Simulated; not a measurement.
# Pd4Sb4Te4, a composed functional: a self-consistent calculation at fixed positions

Program: an electronic-structure code (development build), plane waves with its own PAW datasets. The cell is a slab in vacuum. It was generated, and needn't be a real material.

## Input

Lengths are in Å, energies in eV and positions fractional. Keys for the starting density, mixing and convergence are left out.

```yaml
crystal:
  lattice:
    - [9.27947, 0.0, 0.0]
    - [0.014555, -6.61451, 0.0]
    - [0.0, 0.0, 20.8001666]
  atoms:
    - { symbol: Pd, position: [0.46472, 0.999512, 0.56747761] }
    - { symbol: Pd, position: [0.691976, 0.457123, 0.47957809] }
    - { symbol: Pd, position: [0.922052, 0.008072, 0.59134943] }
    - { symbol: Pd, position: [0.172229, 0.538944, 0.47530289] }
    - { symbol: Sb, position: [0.050647, 0.621726, 0.58188368] }
    - { symbol: Sb, position: [0.05734, 0.109224, 0.45784672] }
    - { symbol: Sb, position: [0.413118, 0.335381, 0.52523752] }
    - { symbol: Sb, position: [0.692368, 0.904584, 0.51925061] }
    - { symbol: Te, position: [0.789946, 0.385764, 0.57163788] }
    - { symbol: Te, position: [0.328212, 0.890525, 0.45686045] }
    - { symbol: Te, position: [0.954237, 0.607956, 0.41039] }
    - { symbol: Te, position: [0.698651, 0.126269, 0.40865057] }
kpoints:
  mp_grid: { grid: [2, 3, 1], shift: [0.0, 0.5, 0.0] }
magnetization:
  spin_polarized: false
scf:
  occupations: { method: fermi_dirac, width: 0.0145 }
  lower_state_search: "off"
hamiltonian:
  pseudopotentials: { kind: paw }
  xc: { exchange: { rpbe: 0.29, rpw86: 0.71 }, correlation: pbe }
efield:
  axis: 3
  dipole_correction: true
basis:
  ecutwfc: 420
```

## Result

- Free energy: -82192.3916 eV per cell, -6849.3660 eV per atom (its zero depends on the PAW datasets)
- Energy extrapolated to zero smearing: -82192.3911 eV per cell
- Valence electrons: 196
- k-points at the start of the run: 4
- Spin: not polarised

Electrons near each atom are the smooth valence density's integral over a sphere (radii in Å: Pd 1.40, Sb 1.40, Te 1.40). The spheres may overlap, only waves up to 11 Å⁻¹ are summed, and the values aren't ionic charges.

| Atom | Electrons |
|---|---|
| Pd 1 | 17.41 |
| Pd 2 | 17.58 |
| Pd 3 | 17.11 |
| Pd 4 | 17.38 |
| Sb 5 | 13.00 |
| Sb 6 | 12.83 |
| Sb 7 | 13.05 |
| Sb 8 | 13.12 |
| Te 9 | 14.40 |
| Te 10 | 14.04 |
| Te 11 | 14.06 |
| Te 12 | 14.08 |

Long-wave Fourier components of the smooth valence density, as the integral over the cell of the density times exp(-iG·r), in electrons:

| h k l | d, Å | Re | Im |
|---|---|---|---|
| 0 0 1 | 20.800 | -179 | 5.11 |
| 0 0 2 | 10.400 | 134 | -8.40 |
| 1 0 0 | 9.279 | 16.1 | 21.4 |
| 1 0 1 | 8.474 | -13.9 | -17.3 |
| 1 0 -1 | 8.474 | -8.82 | -17.0 |
| 0 0 3 | 6.933 | -75.2 | 8.47 |
| 1 0 2 | 6.924 | 5.26 | 7.99 |
| 1 0 -2 | 6.924 | -6.45 | 4.43 |
| 0 1 0 | 6.614 | 5.00 | -5.83 |
| 0 1 1 | 6.303 | -2.40 | 11.4 |
| 0 1 -1 | 6.303 | -3.37 | -0.25 |
| 0 1 2 | 5.581 | -4.02 | -14.9 |
| 0 1 -2 | 5.581 | -1.40 | 5.05 |
| 1 0 3 | 5.554 | 4.73 | 0.90 |

This state isn't known to be the ground state.
